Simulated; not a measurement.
# Co2Sb2S2, r2SCAN: a self-consistent calculation at fixed positions

Program: an electronic-structure code (development build), plane waves with its own PAW datasets. The cell is strained, with displaced atoms. It was generated, and needn't be a real material.

## Input

Lengths are in Å, energies in eV and positions fractional. Keys for the starting density, mixing and convergence are left out.

```yaml
crystal:
  lattice:
    - [4.75038, -0.025186, 0.007723]
    - [-0.030246, 5.70441, 0.002626]
    - [0.005718, 0.001619, 3.485346]
  atoms:
    - { symbol: Co, position: [0.263214, 0.009737, 0.976447] }
    - { symbol: Co, position: [0.727593, 0.50929, 0.431441] }
    - { symbol: Sb, position: [0.04068, 0.369328, 0.983544] }
    - { symbol: Sb, position: [0.969174, 0.864968, 0.577994] }
    - { symbol: S, position: [0.424579, 0.618443, 0.015341] }
    - { symbol: S, position: [0.528727, 0.126885, 0.515412] }
kpoints:
  mp_grid: { grid: [4, 3, 5], shift: [0.0, 0.0, 0.0] }
magnetization:
  spin_polarized: false
scf:
  occupations: { method: fermi_dirac }
  lower_state_search: "off"
hamiltonian:
  pseudopotentials: { kind: paw }
  xc: r2scan
basis:
  ecutwfc: 500
```

## Result

- Free energy: -25073.0450 eV per cell, -4178.8408 eV per atom (its zero depends on the PAW datasets)
- Energy extrapolated to zero smearing: -25073.0269 eV per cell
- Valence electrons: 76
- k-points at the start of the run: 31
- Spin: not polarised

Electrons near each atom are the smooth valence density's integral over a sphere (radii in Å: Co 1.39, Sb 1.40, S 1.32). The spheres may overlap, only waves up to 11 Å⁻¹ are summed, and the values aren't ionic charges.

| Atom | Electrons |
|---|---|
| Co 1 | 17.72 |
| Co 2 | 17.36 |
| Sb 3 | 13.53 |
| Sb 4 | 13.49 |
| S 5 | 5.67 |
| S 6 | 5.56 |

Long-wave Fourier components of the smooth valence density, as the integral over the cell of the density times exp(-iG·r), in electrons:

| h k l | d, Å | Re | Im |
|---|---|---|---|
| 0 1 0 | 5.704 | -0.42 | 0.00 |
| 1 0 0 | 4.750 | 11.6 | -1.98 |
| 1 -1 0 | 3.669 | 4.11 | -23.5 |
| 1 1 0 | 3.631 | -2.96 | -22.2 |
| 0 0 1 | 3.485 | 2.23 | 1.98 |
| 0 1 1 | 2.975 | 7.51 | -0.52 |
| 0 1 -1 | 2.973 | 10.8 | -19.8 |
| 0 2 0 | 2.852 | 23.0 | 9.13 |
| 1 0 1 | 2.814 | 7.89 | -22.9 |
| 1 0 -1 | 2.806 | -4.67 | -33.3 |
| 1 -1 1 | 2.530 | -10.2 | 13.6 |
| 1 -1 -1 | 2.525 | -7.73 | 11.0 |
| 1 1 1 | 2.518 | -15.2 | -12.3 |
| 1 1 -1 | 2.511 | -3.42 | -12.8 |

This state isn't known to be the ground state. Spin polarisation was switched off, and a magnetic state may lie much lower.
